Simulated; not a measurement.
# Li2Ge6Dy2, PBE +U: a self-consistent calculation at fixed positions

Program: an electronic-structure code (development build), plane waves with its own PAW datasets. The cell is a known structure type with other elements put in, at an estimated volume. It was generated, and needn't be a real material.

## Input

Lengths are in Å, energies in eV and positions fractional. Keys for the starting density, mixing and convergence are left out.

```yaml
crystal:
  lattice:
    - [0.0, 4.41707994, 0.0]
    - [4.41707994, 0.0, 0.0]
    - [4.41708093, 4.41708093, -11.23031956]
  atoms:
    - { symbol: Li, position: [0.626, 0.626, 0.374] }
    - { symbol: Li, position: [0.626, 0.626, 0.874] }
    - { symbol: Ge, position: [0.752, 0.252, 0.248] }
    - { symbol: Ge, position: [0.752, 0.252, 0.748] }
    - { symbol: Ge, position: [0.252, 0.752, 0.248] }
    - { symbol: Ge, position: [0.252, 0.752, 0.748] }
    - { symbol: Dy, position: [0.0, 0.0, 0.0] }
    - { symbol: Dy, position: [0.0, 0.0, 0.5] }
    - { symbol: Ge, position: [0.391, 0.391, 0.109] }
    - { symbol: Ge, position: [0.391, 0.391, 0.609] }
kpoints:
  mp_grid: { grid: [5, 5, 2], shift: [0.5, 0.5, 0.5] }
magnetization:
  spin_polarized: true
scf:
  occupations: { method: fermi_dirac }
hamiltonian:
  pseudopotentials: { kind: paw }
  xc: pbe
  hubbard:
    projectors: all-electron-ortho-atomic
    sites: [{ species: Dy, l: f, u_eff: 3.76 }]
basis:
  ecutwfc: 420
```

## Result

- Free energy: -47392.0397 eV per cell, -4739.2040 eV per atom (its zero depends on the PAW datasets)
- Energy extrapolated to zero smearing: -47391.9512 eV per cell
- Valence electrons: 130
- k-points at the start of the run: 25 (the crystal's symmetry wasn't imposed)
- Spin: collinear
- Total spin moment of the cell: about 8.6 μB

Electrons near each atom are the smooth valence density's integral over a sphere (radii in Å: Li 1.40, Ge 1.40, Dy 1.40). The spheres may overlap, only waves up to 11 Å⁻¹ are summed, and the values aren't ionic charges. The spin moments are the program's own, from other spheres that don't overlap.

| Atom | Electrons | Spin moment, μB |
|---|---|---|
| Li 1 | 2.96 | 0.00 |
| Li 2 | 2.96 | 0.00 |
| Ge 3 | 12.78 | -0.01 |
| Ge 4 | 12.78 | -0.01 |
| Ge 5 | 12.78 | -0.01 |
| Ge 6 | 12.78 | -0.01 |
| Dy 7 | 17.73 | 4.32 |
| Dy 8 | 17.73 | 4.32 |
| Ge 9 | 12.85 | 0.00 |
| Ge 10 | 12.85 | 0.00 |

Long-wave Fourier components of the smooth valence density, as its integral over the cell times exp(-iG·r), in electrons:

| h k l | d, Å | Re | Im |
|---|---|---|---|
| 0 0 2 | 5.615 | -10.6 | -20.5 |
| 0 1 2 | 4.111 | 9.67 | 11.0 |
| 1 0 2 | 4.111 | 9.67 | 11.0 |
| 0 1 0 | 4.111 | 9.67 | -11.0 |
| 1 0 0 | 4.111 | 9.67 | -11.0 |
| 1 -1 0 | 3.123 | 10.0 | 0.00 |
| 1 1 2 | 3.123 | 10.0 | 0.00 |
| 0 1 4 | 2.856 | 35.8 | 14.2 |
| 1 0 4 | 2.856 | 35.8 | 14.2 |
| 1 0 -2 | 2.856 | 35.8 | -14.2 |
| 0 1 -2 | 2.856 | 35.8 | -14.2 |
| 0 0 4 | 2.808 | 40.4 | -5.70 |
| 1 1 4 | 2.729 | 63.7 | -13.4 |
| 1 -1 -2 | 2.729 | 63.7 | 13.4 |

This state isn't known to be the ground state. An open f shell has many self-consistent states, and a run often ends in a higher one.
